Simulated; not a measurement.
# SrRu3Te2, r2SCAN with spin-orbit coupling: a self-consistent calculation at fixed positions

Program: an electronic-structure code (development build), plane waves with its own PAW datasets. The cell is a known structure type with other elements put in, then strained and with its atoms displaced. It was generated, and needn't be a real material.

## Input

Lengths are in Å, energies in eV and positions fractional. Keys for the starting density, mixing and convergence are left out.

```yaml
crystal:
  lattice:
    - [6.386239, -0.107472, -0.06263]
    - [-3.286193, 5.893695, 0.0275]
    - [-0.033854, -0.002381, 3.598663]
  atoms:
    - { symbol: Sr, position: [0.986707, 0.9827, 0.023021] }
    - { symbol: Ru, position: [0.502134, 0.02543, 0.510434], spin: 2, spin_axis: [-0.00941, -0.00066, 0.99996] }
    - { symbol: Ru, position: [0.51001, 0.550322, 0.514163], spin: -2, spin_axis: [-0.00941, -0.00066, 0.99996] }
    - { symbol: Ru, position: [0.980723, 0.506238, 0.504045], spin: 2, spin_axis: [-0.00941, -0.00066, 0.99996] }
    - { symbol: Te, position: [0.307991, 0.673275, 0.987878] }
    - { symbol: Te, position: [0.647761, 0.308775, 0.960834] }
kpoints:
  mp_grid: { grid: [3, 3, 5], shift: [0.5, 0.5, 0.0] }
magnetization:
  noncollinear: true
  spin_orbit: true
scf:
  occupations: { method: gaussian, width: 0.2197 }
hamiltonian:
  pseudopotentials: { kind: paw_fr }
  xc: r2scan
basis:
  ecutwfc: 500
```

## Result

- Free energy: -35169.0026 eV per cell, -5861.5004 eV per atom (its zero depends on the PAW datasets)
- Energy extrapolated to zero smearing: -35168.9533 eV per cell
- Valence electrons: 90
- k-points at the start of the run: 45
- Spin: spinor wavefunctions
- Total spin moment of the cell: about (0.0, 0.0, -0.5) μB

Electrons near each atom are the smooth valence density's integral over a sphere (radii in Å: Sr 1.40, Ru 1.40, Te 1.40). The spheres may overlap, only waves up to 11 Å⁻¹ are summed, and the values aren't ionic charges. The spin moments are the program's own, under a smooth weight round each atom that overlaps its neighbours', so an atom can show some of a neighbour's spin and they needn't add up to the total.

| Atom | Electrons | Spin moment (x, y, z), μB |
|---|---|---|
| Sr 1 | 7.97 | 0.00, 0.00, 0.01 |
| Ru 2 | 15.37 | 0.00, 0.00, -0.07 |
| Ru 3 | 15.09 | 0.00, 0.00, -0.32 |
| Ru 4 | 15.32 | 0.00, 0.00, -0.08 |
| Te 5 | 14.45 | 0.00, 0.00, -0.01 |
| Te 6 | 14.55 | 0.00, 0.00, -0.01 |

Long-wave Fourier components of the smooth valence density, as its integral over the cell times exp(-iG·r), in electrons:

| h k l | d, Å | Re | Im |
|---|---|---|---|
| 0 1 0 | 5.838 | -16.9 | 2.89 |
| 1 -1 0 | 5.679 | -22.3 | -2.27 |
| 1 0 0 | 5.525 | -19.0 | 1.59 |
| 0 0 1 | 3.598 | -6.99 | 4.76 |
| 1 -2 0 | 3.372 | 16.4 | -7.21 |
| 1 1 0 | 3.275 | 13.3 | 2.04 |
| 2 -1 0 | 3.191 | 14.0 | 1.09 |
| 0 1 -1 | 3.066 | 4.94 | 0.77 |
| 1 -1 -1 | 3.062 | 2.12 | 2.17 |
| 0 1 1 | 3.061 | 7.77 | -3.87 |
| 1 0 -1 | 3.039 | 6.74 | 0.59 |
| 1 -1 1 | 3.017 | 4.69 | -2.73 |
| 1 0 1 | 2.991 | 4.21 | -6.56 |
| 0 2 0 | 2.919 | 18.3 | -9.76 |

This state isn't known to be the ground state.
